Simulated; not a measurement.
# MoKRb2F6, PBE: a self-consistent calculation at fixed positions

Program: an electronic-structure code (development build), plane waves with its own PAW datasets. The cell matches entry 1527539 of the Crystallography Open Database, at 1.007 times its volume per atom.

## Input

Lengths are in Å, energies in eV and positions fractional. Keys for the starting density, mixing and convergence are left out.

```yaml
crystal:
  lattice:
    - [0.0, 4.465283, 4.465283]
    - [4.465283, 0.0, 4.465283]
    - [4.465283, 4.465283, 0.0]
  atoms:
    - { symbol: Mo, position: [0.0, 0.0, 0.0] }
    - { symbol: K, position: [0.5, 0.5, 0.5] }
    - { symbol: Rb, position: [0.25, 0.25, 0.25] }
    - { symbol: Rb, position: [0.75, 0.75, 0.75] }
    - { symbol: F, position: [0.773, 0.227, 0.227] }
    - { symbol: F, position: [0.227, 0.773, 0.227] }
    - { symbol: F, position: [0.227, 0.773, 0.773] }
    - { symbol: F, position: [0.773, 0.227, 0.773] }
    - { symbol: F, position: [0.227, 0.227, 0.773] }
    - { symbol: F, position: [0.773, 0.773, 0.227] }
kpoints:
  mp_grid: { grid: [4, 4, 4], shift: [0.0, 0.0, 0.0] }
magnetization:
  spin_polarized: false
scf:
  occupations: { method: fermi_dirac }
  lower_state_search: "off"
hamiltonian:
  pseudopotentials: { kind: paw }
  xc: pbe
basis:
  ecutwfc: 420
```

## Result

- Free energy: -17886.8248 eV per cell, -1788.6825 eV per atom (its zero depends on the PAW datasets)
- Energy extrapolated to zero smearing: -17886.6221 eV per cell
- Valence electrons: 83
- k-points at the start of the run: 8
- Spin: not polarised

Electrons near each atom are the smooth valence density's integral over a sphere (radii in Å: Mo 1.40, K 1.40, Rb 1.40, F 0.96). The spheres may overlap, only waves up to 11 Å⁻¹ are summed, and the values aren't ionic charges.

| Atom | Electrons |
|---|---|
| Mo 1 | 12.99 |
| K 2 | 7.99 |
| Rb 3 | 7.45 |
| Rb 4 | 7.45 |
| F 5 | 6.72 |
| F 6 | 6.72 |
| F 7 | 6.72 |
| F 8 | 6.72 |
| F 9 | 6.72 |
| F 10 | 6.72 |

Long-wave Fourier components of the smooth valence density, as its integral over the cell times exp(-iG·r), in electrons:

| h k l | d, Å | Re | Im |
|---|---|---|---|
| 0 1 0 | 5.156 | 9.54 | 0.00 |
| 1 0 0 | 5.156 | 9.54 | 0.00 |
| 0 0 1 | 5.156 | 9.54 | 0.00 |
| 1 1 1 | 5.156 | 9.54 | 0.00 |
| 0 1 1 | 4.465 | 18.2 | 0.00 |
| 1 0 1 | 4.465 | 18.2 | 0.00 |
| 1 1 0 | 4.465 | 18.2 | 0.00 |
| 0 1 -1 | 3.157 | 11.9 | 0.00 |
| 1 0 -1 | 3.157 | 11.9 | 0.00 |
| 1 2 1 | 3.157 | 11.9 | 0.00 |
| 1 -1 0 | 3.157 | 11.9 | 0.00 |
| 2 1 1 | 3.157 | 11.9 | 0.00 |
| 1 1 2 | 3.157 | 11.9 | 0.00 |
| 0 1 2 | 2.693 | 0.90 | 0.00 |

This state isn't known to be the ground state.
